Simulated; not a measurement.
# HoSi2Co2, PBE: a self-consistent calculation at fixed positions

Program: an electronic-structure code (development build), plane waves with its own PAW datasets. The cell is a known structure type with other elements put in, then strained and with its atoms displaced. It was generated, and needn't be a real material.

## Input

Lengths are in Å, energies in eV and positions fractional. Keys for the starting density, mixing and convergence are left out.

```yaml
crystal:
  lattice:
    - [-0.022498, 3.976772, -0.042398]
    - [3.929646, -0.022498, -0.003966]
    - [1.958549, 2.03032, -4.932529]
  atoms:
    - { symbol: Ho, position: [0.043619, 0.928575, 0.036244] }
    - { symbol: Si, position: [0.395394, 0.360132, 0.242732] }
    - { symbol: Si, position: [0.594898, 0.630926, 0.783338] }
    - { symbol: Co, position: [0.765421, 0.252668, 0.498723] }
    - { symbol: Co, position: [0.256388, 0.727265, 0.516092] }
kpoints:
  mp_grid: { grid: [5, 5, 4], shift: [0.5, 0.0, 0.0] }
magnetization:
  spin_polarized: false
scf:
  occupations: { method: fermi_dirac }
  lower_state_search: "off"
hamiltonian:
  pseudopotentials: { kind: paw }
  xc: pbe
basis:
  ecutwfc: 420
```

## Result

- Free energy: -22843.8220 eV per cell, -4568.7644 eV per atom (its zero depends on the PAW datasets)
- Energy extrapolated to zero smearing: -22843.4578 eV per cell
- Valence electrons: 63
- k-points at the start of the run: 51
- Spin: not polarised

Electrons near each atom are the smooth valence density's integral over a sphere (radii in Å: Ho 1.40, Si 1.40, Co 1.39). The spheres may overlap, only waves up to 11 Å⁻¹ are summed, and the values aren't ionic charges.

| Atom | Electrons |
|---|---|
| Ho 1 | 19.07 |
| Si 2 | 3.80 |
| Si 3 | 3.76 |
| Co 4 | 16.82 |
| Co 5 | 16.81 |

Long-wave Fourier components of the smooth valence density, as its integral over the cell times exp(-iG·r), in electrons:

| h k l | d, Å | Re | Im |
|---|---|---|---|
| 0 0 1 | 4.909 | -12.5 | -2.58 |
| 1 0 1 | 3.713 | 11.8 | -7.43 |
| 1 0 0 | 3.658 | 12.7 | -4.34 |
| 0 1 1 | 3.651 | 12.8 | 3.57 |
| 0 1 0 | 3.645 | 9.31 | 6.47 |
| 1 -1 0 | 2.811 | -12.7 | -5.33 |
| 1 1 1 | 2.779 | -9.61 | 0.55 |
| 1 0 2 | 2.554 | 7.84 | -7.80 |
| 0 1 2 | 2.517 | 13.0 | -0.15 |
| 0 1 -1 | 2.512 | 13.0 | 7.81 |
| 1 0 -1 | 2.500 | 10.4 | -0.46 |
| 0 0 2 | 2.454 | 31.5 | -6.96 |
| 1 -1 1 | 2.454 | 28.5 | -13.3 |
| 1 1 2 | 2.436 | 33.3 | -5.38 |

This state isn't known to be the ground state.
